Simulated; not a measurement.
# F12Co4, r2SCAN: a self-consistent calculation at fixed positions

Program: an electronic-structure code (development build), plane waves with its own PAW datasets. The cell is a known structure type with other elements put in, then strained and with its atoms displaced. It was generated, and needn't be a real material.

## Input

Lengths are in Å, energies in eV and positions fractional. Keys for the starting density, mixing and convergence are left out.

```yaml
crystal:
  lattice:
    - [5.957773, 0.03822, -0.009882]
    - [0.04043, 6.288388, -0.034641]
    - [-0.00653, -0.021637, 3.960173]
  atoms:
    - { symbol: F, position: [0.001718, 0.268159, 0.940978] }
    - { symbol: F, position: [0.448221, 0.7296, 0.409615] }
    - { symbol: F, position: [0.50936, 0.256371, 0.580739] }
    - { symbol: F, position: [0.996352, 0.762151, 0.063609] }
    - { symbol: Co, position: [0.358126, 0.258422, 0.082809] }
    - { symbol: Co, position: [0.127949, 0.752398, 0.568364] }
    - { symbol: Co, position: [0.857932, 0.245203, 0.402996] }
    - { symbol: Co, position: [0.607633, 0.744653, 0.90574] }
    - { symbol: F, position: [0.162802, 0.091604, 0.40312] }
    - { symbol: F, position: [0.351245, 0.935726, 0.863832] }
    - { symbol: F, position: [0.689506, 0.437277, 0.111459] }
    - { symbol: F, position: [0.840012, 0.586076, 0.638176] }
    - { symbol: F, position: [0.829591, 0.931244, 0.604942] }
    - { symbol: F, position: [0.679049, 0.050259, 0.105424] }
    - { symbol: F, position: [0.324347, 0.540377, 0.87408] }
    - { symbol: F, position: [0.181891, 0.424906, 0.406602] }
kpoints:
  mp_grid: { grid: [3, 3, 5], shift: [0.0, 0.5, 0.0] }
magnetization:
  spin_polarized: false
scf:
  occupations: { method: fermi_dirac, width: 0.0885 }
  lower_state_search: "off"
hamiltonian:
  pseudopotentials: { kind: paw }
  xc: r2scan
basis:
  ecutwfc: 500
```

## Result

- Free energy: -30226.0968 eV per cell, -1889.1311 eV per atom (its zero depends on the PAW datasets)
- Energy extrapolated to zero smearing: -30225.9189 eV per cell
- Valence electrons: 152
- k-points at the start of the run: 23
- Spin: not polarised

Electrons near each atom are the smooth valence density's integral over a sphere (radii in Å: F 0.96, Co 1.39). The spheres may overlap, only waves up to 11 Å⁻¹ are summed, and the values aren't ionic charges.

| Atom | Electrons |
|---|---|
| F 1 | 6.65 |
| F 2 | 6.68 |
| F 3 | 6.67 |
| F 4 | 6.65 |
| Co 5 | 16.32 |
| Co 6 | 16.30 |
| Co 7 | 16.36 |
| Co 8 | 16.31 |
| F 9 | 6.71 |
| F 10 | 6.71 |
| F 11 | 6.70 |
| F 12 | 6.69 |
| F 13 | 6.68 |
| F 14 | 6.69 |
| F 15 | 6.70 |
| F 16 | 6.70 |

Long-wave Fourier components of the smooth valence density, as the integral over the cell of the density times exp(-iG·r), in electrons:

| h k l | d, Å | Re | Im |
|---|---|---|---|
| 0 1 0 | 6.288 | -2.13 | -0.78 |
| 1 0 0 | 5.957 | -0.28 | -2.44 |
| 1 1 0 | 4.353 | 1.57 | 1.36 |
| 1 -1 0 | 4.297 | 0.84 | 3.75 |
| 0 0 1 | 3.960 | -0.66 | 0.88 |
| 0 1 -1 | 3.368 | 26.8 | -0.60 |
| 0 1 1 | 3.334 | -30.0 | -1.66 |
| 1 0 -1 | 3.303 | -26.2 | 5.33 |
| 1 0 1 | 3.293 | -25.5 | -0.76 |
| 0 2 0 | 3.144 | -43.0 | 1.98 |
| 2 0 0 | 2.979 | -5.78 | 4.61 |
| 1 1 -1 | 2.944 | -22.1 | 0.65 |
| 1 -1 1 | 2.920 | 20.5 | 2.98 |
| 1 1 1 | 2.915 | -22.3 | -7.78 |

This state isn't known to be the ground state. Spin polarisation was switched off, and a magnetic state may lie much lower.
